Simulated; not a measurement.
# Dy2Cd4Li2, PBE: a self-consistent calculation at fixed positions

Program: an electronic-structure code (development build), plane waves with its own PAW datasets. The cell is a known structure type with other elements put in, at an estimated volume. It was generated, and needn't be a real material.

## Input

Lengths are in Å, energies in eV and positions fractional. Keys for the starting density, mixing and convergence are left out.

```yaml
crystal:
  lattice:
    - [3.99146604, 0.0, 0.0]
    - [-3.99146604, 6.91342886, 0.0]
    - [0.0, -2.30447326, 6.60709214]
  atoms:
    - { symbol: Dy, position: [0.0, 0.0, 0.0], spin: 5.0 }
    - { symbol: Dy, position: [0.0, 0.5, 0.0], spin: -5.0 }
    - { symbol: Cd, position: [0.259, 0.259, 0.777] }
    - { symbol: Cd, position: [0.259, 0.759, 0.777] }
    - { symbol: Cd, position: [0.741, 0.241, 0.223] }
    - { symbol: Cd, position: [0.741, 0.741, 0.223] }
    - { symbol: Li, position: [0.5, 0.0, 0.5] }
    - { symbol: Li, position: [0.5, 0.5, 0.5] }
kpoints:
  mp_grid: { grid: [5, 3, 3], shift: [0.5, 0.5, 0.5] }
magnetization:
  spin_polarized: true
scf:
  occupations: { method: fermi_dirac }
hamiltonian:
  pseudopotentials: { kind: paw }
  xc: pbe
basis:
  ecutwfc: 420
```

## Result

- Free energy: -54635.1140 eV per cell, -6829.3892 eV per atom (its zero depends on the PAW datasets)
- Energy extrapolated to zero smearing: -54634.9261 eV per cell
- Valence electrons: 126
- k-points at the start of the run: 23
- Spin: collinear
- Total spin moment of the cell: about 0.0 μB

Electrons near each atom are the smooth valence density's integral over a sphere (radii in Å: Dy 1.40, Cd 1.40, Li 1.40). The spheres may overlap, only waves up to 11 Å⁻¹ are summed, and the values aren't ionic charges. The spin moments are the program's own, from other spheres that don't overlap.

| Atom | Electrons | Spin moment, μB |
|---|---|---|
| Dy 1 | 18.09 | 4.65 |
| Dy 2 | 18.09 | -4.65 |
| Cd 3 | 18.95 | 0.00 |
| Cd 4 | 18.95 | 0.00 |
| Cd 5 | 18.95 | 0.00 |
| Cd 6 | 18.95 | 0.00 |
| Li 7 | 2.53 | -0.01 |
| Li 8 | 2.53 | 0.01 |

Long-wave Fourier components of the smooth valence density, as its integral over the cell times exp(-iG·r), in electrons:

| h k l | d, Å | Re | Im |
|---|---|---|---|
| 0 0 1 | 6.607 | 42.7 | 0.00 |
| 0 2 -1 | 3.405 | 20.0 | 0.00 |
| 1 0 0 | 3.405 | 20.0 | 0.00 |
| 1 -2 0 | 3.405 | 20.0 | 0.00 |
| 0 0 2 | 3.304 | -22.9 | 0.00 |
| 0 2 0 | 3.264 | -26.0 | 0.00 |
| 1 0 -1 | 3.264 | -25.9 | 0.00 |
| 1 -2 1 | 3.264 | -25.9 | 0.00 |
| 0 2 -2 | 2.835 | 77.8 | 0.00 |
| 1 0 1 | 2.835 | 77.7 | 0.00 |
| 1 -2 -1 | 2.835 | 77.8 | 0.00 |
| 0 2 1 | 2.605 | 5.68 | 0.00 |
| 1 0 -2 | 2.605 | 5.67 | 0.00 |
| 1 -2 2 | 2.605 | 5.68 | 0.00 |

This state isn't known to be the ground state. An open f shell has many self-consistent states, and a run often ends in a higher one.
